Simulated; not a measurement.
# WBr6, PBE: a self-consistent calculation at fixed positions

Program: an electronic-structure code (development build), plane waves with its own PAW datasets. The cell is a known structure type with other elements put in, then strained and with its atoms displaced. It was generated, and needn't be a real material.

## Input

Lengths are in Å, energies in eV and positions fractional. Keys for the starting density, mixing and convergence are left out.

```yaml
crystal:
  lattice:
    - [3.198152, 5.66104, -0.050394]
    - [-3.435713, 5.798196, -0.056635]
    - [-3.350827, 1.922013, 6.040762]
  atoms:
    - { symbol: W, position: [0.002737, 0.95829, 0.005432] }
    - { symbol: Br, position: [0.340767, 0.856753, 0.246128] }
    - { symbol: Br, position: [0.792369, 0.135811, 0.239605] }
    - { symbol: Br, position: [0.090986, 0.543838, 0.258819] }
    - { symbol: Br, position: [0.620262, 0.185221, 0.740638] }
    - { symbol: Br, position: [0.234444, 0.831543, 0.781706] }
    - { symbol: Br, position: [0.955375, 0.406729, 0.783053] }
kpoints:
  mp_grid: { grid: [4, 4, 3], shift: [0.5, 0.0, 0.5] }
magnetization:
  spin_polarized: false
scf:
  occupations: { method: fermi_dirac }
  lower_state_search: "off"
hamiltonian:
  pseudopotentials: { kind: paw }
  xc: pbe
basis:
  ecutwfc: 420
```

## Result

- Free energy: -27086.3716 eV per cell, -3869.4817 eV per atom (its zero depends on the PAW datasets)
- Energy extrapolated to zero smearing: -27086.3626 eV per cell
- Valence electrons: 56
- k-points at the start of the run: 24
- Spin: not polarised

Electrons near each atom are the smooth valence density's integral over a sphere (radii in Å: W 1.40, Br 1.40). The spheres may overlap, only waves up to 11 Å⁻¹ are summed, and the values aren't ionic charges.

| Atom | Electrons |
|---|---|
| W 1 | 12.63 |
| Br 2 | 6.17 |
| Br 3 | 6.10 |
| Br 4 | 6.20 |
| Br 5 | 6.12 |
| Br 6 | 6.13 |
| Br 7 | 6.11 |

Long-wave Fourier components of the smooth valence density, as its integral over the cell times exp(-iG·r), in electrons:

| h k l | d, Å | Re | Im |
|---|---|---|---|
| 0 0 1 | 6.061 | 13.7 | -0.61 |
| 0 1 1 | 5.546 | 15.7 | 1.28 |
| 1 1 0 | 5.490 | 17.0 | 2.66 |
| 1 0 0 | 5.372 | 15.7 | -2.45 |
| 0 1 0 | 4.939 | 12.0 | 1.19 |
| 1 0 -1 | 4.808 | 13.4 | 0.71 |
| 1 1 1 | 4.804 | 13.0 | 0.61 |
| 1 1 -1 | 3.593 | 6.94 | 1.13 |
| 0 1 2 | 3.570 | 5.61 | 1.32 |
| 1 0 1 | 3.525 | 7.65 | -1.70 |
| 1 2 1 | 3.369 | -3.22 | 3.46 |
| 1 -1 -1 | 3.315 | 1.06 | -1.46 |
| 2 1 0 | 3.250 | -1.81 | 1.39 |
| 0 1 -1 | 3.102 | 4.28 | 3.17 |

This state isn't known to be the ground state.
